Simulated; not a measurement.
# Cr3Ga, PBEsol: a self-consistent calculation at fixed positions

Program: an electronic-structure code (development build), plane waves with its own PAW datasets. The cell is a known structure type with other elements put in, then strained and with its atoms displaced. It was generated, and needn't be a real material.

## Input

Lengths are in Å, energies in eV and positions fractional. Keys for the starting density, mixing and convergence are left out.

```yaml
crystal:
  lattice:
    - [3.934848, 0.014858, -0.019593]
    - [0.014858, 3.933276, 0.008706]
    - [-0.019593, 0.008706, 3.966604]
  atoms:
    - { symbol: Cr, position: [0.01109, 0.507033, 0.51601] }
    - { symbol: Cr, position: [0.480066, 0.966101, 0.481367] }
    - { symbol: Cr, position: [0.465723, 0.45674, 0.003534] }
    - { symbol: Ga, position: [0.985347, 0.05567, 0.999175] }
kpoints:
  mp_grid: { grid: [5, 5, 5], shift: [0.0, 0.5, 0.0] }
magnetization:
  spin_polarized: false
scf:
  occupations: { method: fermi_dirac, width: 0.014 }
  lower_state_search: "off"
hamiltonian:
  pseudopotentials: { kind: paw }
  xc: pbesol
basis:
  ecutwfc: 420
```

## Result

- Free energy: -13788.0776 eV per cell, -3447.0194 eV per atom (its zero depends on the PAW datasets)
- Energy extrapolated to zero smearing: -13788.0763 eV per cell
- Valence electrons: 55
- k-points at the start of the run: 63
- Spin: not polarised

Electrons near each atom are the smooth valence density's integral over a sphere (radii in Å: Cr 1.40, Ga 1.40). The spheres may overlap, only waves up to 11 Å⁻¹ are summed, and the values aren't ionic charges.

| Atom | Electrons |
|---|---|
| Cr 1 | 13.27 |
| Cr 2 | 13.19 |
| Cr 3 | 13.32 |
| Ga 4 | 12.23 |

Long-wave Fourier components of the smooth valence density, as its integral over the cell times exp(-iG·r), in electrons:

| h k l | d, Å | Re | Im |
|---|---|---|---|
| 0 0 1 | 3.966 | -0.47 | -0.37 |
| 1 0 0 | 3.935 | -0.32 | -3.54 |
| 0 1 0 | 3.933 | -1.06 | -3.71 |
| 1 0 -1 | 2.807 | 0.09 | -1.56 |
| 0 1 1 | 2.799 | 0.03 | -9.40 |
| 1 1 0 | 2.792 | -0.91 | 0.05 |
| 0 1 -1 | 2.787 | -0.26 | -5.99 |
| 1 0 1 | 2.780 | -0.14 | 2.81 |
| 1 -1 0 | 2.771 | -0.93 | 4.23 |
| 1 1 -1 | 2.287 | 28.7 | 3.22 |
| 1 -1 -1 | 2.283 | 29.2 | 2.02 |
| 1 1 1 | 2.279 | 28.0 | 3.15 |
| 1 -1 1 | 2.261 | 28.9 | 1.99 |
| 0 0 2 | 1.983 | 26.0 | 0.00 |

This state isn't known to be the ground state.
